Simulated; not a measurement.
# PbVO3, PBEsol with spin-orbit coupling: a self-consistent calculation at fixed positions

Program: an electronic-structure code (development build), plane waves with its own PAW datasets. The cell is a known structure type with other elements put in, at an estimated volume. It was generated, and needn't be a real material.

## Input

Lengths are in Å, energies in eV and positions fractional. Keys for the starting density, mixing and convergence are left out.

```yaml
crystal:
  lattice:
    - [3.917803, 0.0, 0.0]
    - [0.0, 3.917803, 0.0]
    - [0.0, 0.0, 4.187096]
  atoms:
    - { symbol: Pb, position: [0.0, 0.0, 0.0] }
    - { symbol: V, position: [0.5, 0.5, 0.541], spin: 2, spin_axis: [0.60479, -0.71563, -0.34943] }
    - { symbol: O, position: [0.5, 0.5, 0.1148] }
    - { symbol: O, position: [0.5, 0.0, 0.6208] }
    - { symbol: O, position: [0.0, 0.5, 0.6208] }
kpoints:
  mp_grid: { grid: [5, 5, 4], shift: [0.5, 0.5, 0.0] }
magnetization:
  noncollinear: true
  spin_orbit: true
scf:
  occupations: { method: fermi_dirac, width: 0.0587 }
hamiltonian:
  pseudopotentials: { kind: paw_fr }
  xc: pbesol
basis:
  ecutwfc: 420
```

## Result

- Free energy: -16362.0673 eV per cell, -3272.4135 eV per atom (its zero depends on the PAW datasets)
- Energy extrapolated to zero smearing: -16362.0513 eV per cell
- Valence electrons: 45
- k-points at the start of the run: 100
- Spin: spinor wavefunctions
- Total spin moment of the cell: about (0.6, -0.8, -0.1) μB

Electrons near each atom are the smooth valence density's integral over a sphere (radii in Å: Pb 1.40, V 1.40, O 0.95). The spheres may overlap, only waves up to 11 Å⁻¹ are summed, and the values aren't ionic charges. The spin moments are the program's own, under a smooth weight round each atom that overlaps its neighbours', so an atom can show some of a neighbour's spin and they needn't add up to the total.

| Atom | Electrons | Spin moment (x, y, z), μB |
|---|---|---|
| Pb 1 | 11.84 | 0.00, 0.00, 0.00 |
| V 2 | 13.05 | 0.58, -0.68, -0.05 |
| O 3 | 5.61 | 0.03, -0.03, 0.00 |
| O 4 | 5.63 | 0.06, -0.07, -0.01 |
| O 5 | 5.64 | 0.06, -0.07, -0.01 |

Long-wave Fourier components of the smooth valence density, as its integral over the cell times exp(-iG·r), in electrons:

| h k l | d, Å | Re | Im |
|---|---|---|---|
| 0 0 1 | 4.187 | -3.53 | 6.19 |
| 0 1 0 | 3.918 | -5.33 | 0.00 |
| 1 0 0 | 3.918 | -5.33 | 0.00 |
| 0 1 1 | 2.861 | 11.5 | 0.84 |
| 0 1 -1 | 2.861 | 11.5 | -0.84 |
| 1 0 1 | 2.861 | 11.5 | 0.84 |
| 1 0 -1 | 2.861 | 11.5 | -0.84 |
| 1 1 0 | 2.770 | 10.3 | 0.00 |
| 1 -1 0 | 2.770 | 10.3 | 0.00 |
| 1 1 1 | 2.310 | 6.89 | -5.68 |
| 1 1 -1 | 2.310 | 6.89 | 5.68 |
| 1 -1 1 | 2.310 | 6.89 | -5.68 |
| 1 -1 -1 | 2.310 | 6.89 | 5.68 |
| 0 0 2 | 2.094 | 10.6 | -12.5 |

This state isn't known to be the ground state.
